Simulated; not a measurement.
# Mn6As2, PBE: a self-consistent calculation at fixed positions

Program: an electronic-structure code (development build), plane waves with its own PAW datasets. The cell is a known structure type with other elements put in, then strained and with its atoms displaced. It was generated, and needn't be a real material.

## Input

Lengths are in Å, energies in eV and positions fractional. Keys for the starting density, mixing and convergence are left out.

```yaml
crystal:
  lattice:
    - [3.06306, 4.618544, 0.097815]
    - [3.000529, -4.578, -0.028645]
    - [-0.047498, -0.056304, -4.136423]
  atoms:
    - { symbol: Mn, position: [0.814104, 0.189965, 0.784187] }
    - { symbol: Mn, position: [0.191187, 0.851062, 0.242407] }
    - { symbol: As, position: [0.352299, 0.624971, 0.749655] }
    - { symbol: As, position: [0.58713, 0.319998, 0.235795] }
    - { symbol: Mn, position: [0.308714, 0.146405, 0.762739] }
    - { symbol: Mn, position: [0.70524, 0.876011, 0.272992] }
    - { symbol: Mn, position: [0.11232, 0.33271, 0.249137] }
    - { symbol: Mn, position: [0.888653, 0.70364, 0.771133] }
kpoints:
  mp_grid: { grid: [4, 4, 4], shift: [0.5, 0.0, 0.0] }
magnetization:
  spin_polarized: false
scf:
  occupations: { method: fermi_dirac }
  lower_state_search: "off"
hamiltonian:
  pseudopotentials: { kind: paw }
  xc: pbe
basis:
  ecutwfc: 420
```

## Result

- Free energy: -33101.4798 eV per cell, -4137.6850 eV per atom (its zero depends on the PAW datasets)
- Energy extrapolated to zero smearing: -33101.1896 eV per cell
- Valence electrons: 120
- k-points at the start of the run: 32
- Spin: not polarised

Electrons near each atom are the smooth valence density's integral over a sphere (radii in Å: Mn 1.40, As 1.40). The spheres may overlap, only waves up to 11 Å⁻¹ are summed, and the values aren't ionic charges.

| Atom | Electrons |
|---|---|
| Mn 1 | 14.55 |
| Mn 2 | 14.58 |
| As 3 | 14.11 |
| As 4 | 14.21 |
| Mn 5 | 14.70 |
| Mn 6 | 14.45 |
| Mn 7 | 14.56 |
| Mn 8 | 14.43 |

Long-wave Fourier components of the smooth valence density, as its integral over the cell times exp(-iG·r), in electrons:

| h k l | d, Å | Re | Im |
|---|---|---|---|
| 1 0 0 | 5.091 | 2.91 | -3.45 |
| 0 1 0 | 5.031 | 5.09 | -4.21 |
| 1 -1 0 | 4.597 | 1.24 | -0.69 |
| 0 0 1 | 4.135 | 5.16 | -0.25 |
| 1 0 -1 | 3.264 | 1.16 | -1.18 |
| 0 1 -1 | 3.200 | 1.58 | 1.18 |
| 0 1 1 | 3.188 | -2.04 | -7.31 |
| 1 0 1 | 3.157 | 1.98 | 2.58 |
| 1 -1 -1 | 3.116 | -3.51 | -3.79 |
| 1 -1 1 | 3.033 | 0.09 | -2.35 |
| 1 1 0 | 3.031 | 1.22 | 8.43 |
| 2 -1 0 | 2.749 | -7.50 | 3.28 |
| 1 -2 0 | 2.721 | -2.13 | -9.64 |
| 2 0 0 | 2.546 | -23.3 | 2.39 |

This state isn't known to be the ground state.
